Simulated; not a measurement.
# Ta2Se6Yb2, PBE: a self-consistent calculation at fixed positions

Program: an electronic-structure code (development build), plane waves with its own PAW datasets. The cell is disordered. It was generated, and needn't be a real material.

## Input

Lengths are in Å, energies in eV and positions fractional. Keys for the starting density, mixing and convergence are left out.

```yaml
crystal:
  lattice:
    - [6.707189, 0.315188, -0.231717]
    - [0.511498, 6.467107, 0.526311]
    - [-0.593517, -0.486288, 6.101578]
  atoms:
    - { symbol: Ta, position: [0.393203, 0.901069, 0.229791] }
    - { symbol: Ta, position: [0.225027, 0.122613, 0.743547] }
    - { symbol: Se, position: [0.217688, 0.376622, 0.313482] }
    - { symbol: Se, position: [0.911523, 0.151158, 0.319094] }
    - { symbol: Yb, position: [0.524693, 0.639809, 0.720989] }
    - { symbol: Yb, position: [0.045666, 0.650742, 0.902627] }
    - { symbol: Se, position: [0.562462, 0.362753, 0.138492] }
    - { symbol: Se, position: [0.707712, 0.011978, 0.9555] }
    - { symbol: Se, position: [0.593416, 0.193258, 0.541224] }
    - { symbol: Se, position: [0.876858, 0.751914, 0.384745] }
kpoints:
  mp_grid: { grid: [3, 3, 3], shift: [0.0, 0.5, 0.5] }
magnetization:
  spin_polarized: false
scf:
  occupations: { method: fermi_dirac }
  lower_state_search: "off"
hamiltonian:
  pseudopotentials: { kind: paw }
  xc: pbe
basis:
  ecutwfc: 420
```

## Result

- Free energy: -80264.0825 eV per cell, -8026.4082 eV per atom (its zero depends on the PAW datasets)
- Energy extrapolated to zero smearing: -80263.8572 eV per cell
- Valence electrons: 170
- k-points at the start of the run: 14
- Spin: not polarised

Electrons near each atom are the smooth valence density's integral over a sphere (radii in Å: Ta 1.40, Se 1.40, Yb 1.40). The spheres may overlap, only waves up to 11 Å⁻¹ are summed, and the values aren't ionic charges.

| Atom | Electrons |
|---|---|
| Ta 1 | 10.67 |
| Ta 2 | 10.67 |
| Se 3 | 14.88 |
| Se 4 | 14.93 |
| Yb 5 | 21.95 |
| Yb 6 | 21.94 |
| Se 7 | 14.93 |
| Se 8 | 14.95 |
| Se 9 | 14.93 |
| Se 10 | 14.83 |

Long-wave Fourier components of the smooth valence density, as its integral over the cell times exp(-iG·r), in electrons:

| h k l | d, Å | Re | Im |
|---|---|---|---|
| 1 0 0 | 6.607 | -11.2 | 10.7 |
| 0 1 0 | 6.459 | -1.28 | -0.08 |
| 0 0 1 | 6.094 | 1.34 | -5.76 |
| 1 1 0 | 4.931 | -0.09 | 29.4 |
| 1 0 -1 | 4.814 | 1.83 | 11.3 |
| 0 1 1 | 4.456 | -29.4 | 7.36 |
| 0 1 -1 | 4.409 | 22.6 | 20.5 |
| 1 -1 0 | 4.359 | 3.72 | 2.02 |
| 1 0 1 | 4.206 | 6.96 | -14.9 |
| 1 1 -1 | 4.019 | -9.44 | 13.2 |
| 1 -1 -1 | 3.719 | -20.4 | -3.63 |
| 1 1 1 | 3.671 | 11.1 | 12.4 |
| 1 -1 1 | 3.395 | -12.9 | -3.47 |
| 2 0 0 | 3.304 | 23.2 | -17.1 |

This state isn't known to be the ground state.
